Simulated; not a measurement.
# EuO, PBE with spin-orbit coupling: a self-consistent calculation at fixed positions

Program: an electronic-structure code (development build), plane waves with its own PAW datasets. The cell is a known structure type with other elements put in, at an estimated volume. It was generated, and needn't be a real material.

## Input

Lengths are in Å, energies in eV and positions fractional. Keys for the starting density, mixing and convergence are left out.

```yaml
crystal:
  lattice:
    - [0.0, 2.735457, 2.735457]
    - [2.735457, 0.0, 2.735457]
    - [2.735457, 2.735457, 0.0]
  atoms:
    - { symbol: Eu, position: [0.0, 0.0, 0.0], spin: 7, spin_axis: [-0.23081, 0.38151, 0.89508] }
    - { symbol: O, position: [0.5, 0.5, 0.5] }
kpoints:
  mp_grid: { grid: [6, 6, 6], shift: [0.0, 0.0, 0.0] }
magnetization:
  noncollinear: true
  spin_orbit: true
scf:
  occupations: { method: cold, width: 0.1802 }
hamiltonian:
  pseudopotentials: { kind: paw_fr }
  xc: pbe
basis:
  ecutwfc: 420
```

## Result

- Free energy: -9345.8147 eV per cell, -4672.9073 eV per atom (its zero depends on the PAW datasets)
- Energy extrapolated to zero smearing: -9345.8381 eV per cell
- Valence electrons: 23
- k-points at the start of the run: 112
- Spin: spinor wavefunctions
- Total spin moment of the cell: about (-4.0, 4.0, 4.0) μB

Electrons near each atom are the smooth valence density's integral over a sphere (radii in Å: Eu 1.40, O 0.95). The spheres may overlap, only waves up to 11 Å⁻¹ are summed, and the values aren't ionic charges. The spin moments are the program's own, under a smooth weight round each atom that overlaps its neighbours', so an atom can show some of a neighbour's spin and they needn't add up to the total.

| Atom | Electrons | Spin moment (x, y, z), μB |
|---|---|---|
| Eu 1 | 14.75 | -3.70, 3.74, 3.68 |
| O 2 | 5.52 | 0.02, -0.02, -0.02 |

Long-wave Fourier components of the smooth valence density, as its integral over the cell times exp(-iG·r), in electrons:

| h k l | d, Å | Re | Im |
|---|---|---|---|
| 0 0 1 | 3.159 | 5.49 | 0.00 |
| 0 1 0 | 3.159 | 5.49 | 0.00 |
| 1 0 0 | 3.159 | 5.49 | 0.00 |
| 1 1 1 | 3.159 | 5.49 | 0.00 |
| 0 1 1 | 2.736 | 13.3 | 0.00 |
| 1 0 1 | 2.736 | 13.3 | 0.00 |
| 1 1 0 | 2.736 | 13.3 | 0.00 |
| 0 1 -1 | 1.934 | 8.51 | 0.00 |
| 1 0 -1 | 1.934 | 8.49 | 0.00 |
| 1 1 2 | 1.934 | 8.51 | 0.00 |
| 1 2 1 | 1.934 | 8.51 | 0.00 |
| 1 -1 0 | 1.934 | 8.49 | 0.00 |
| 2 1 1 | 1.934 | 8.49 | 0.00 |
| 1 1 -1 | 1.649 | 2.09 | 0.00 |

This state isn't known to be the ground state.
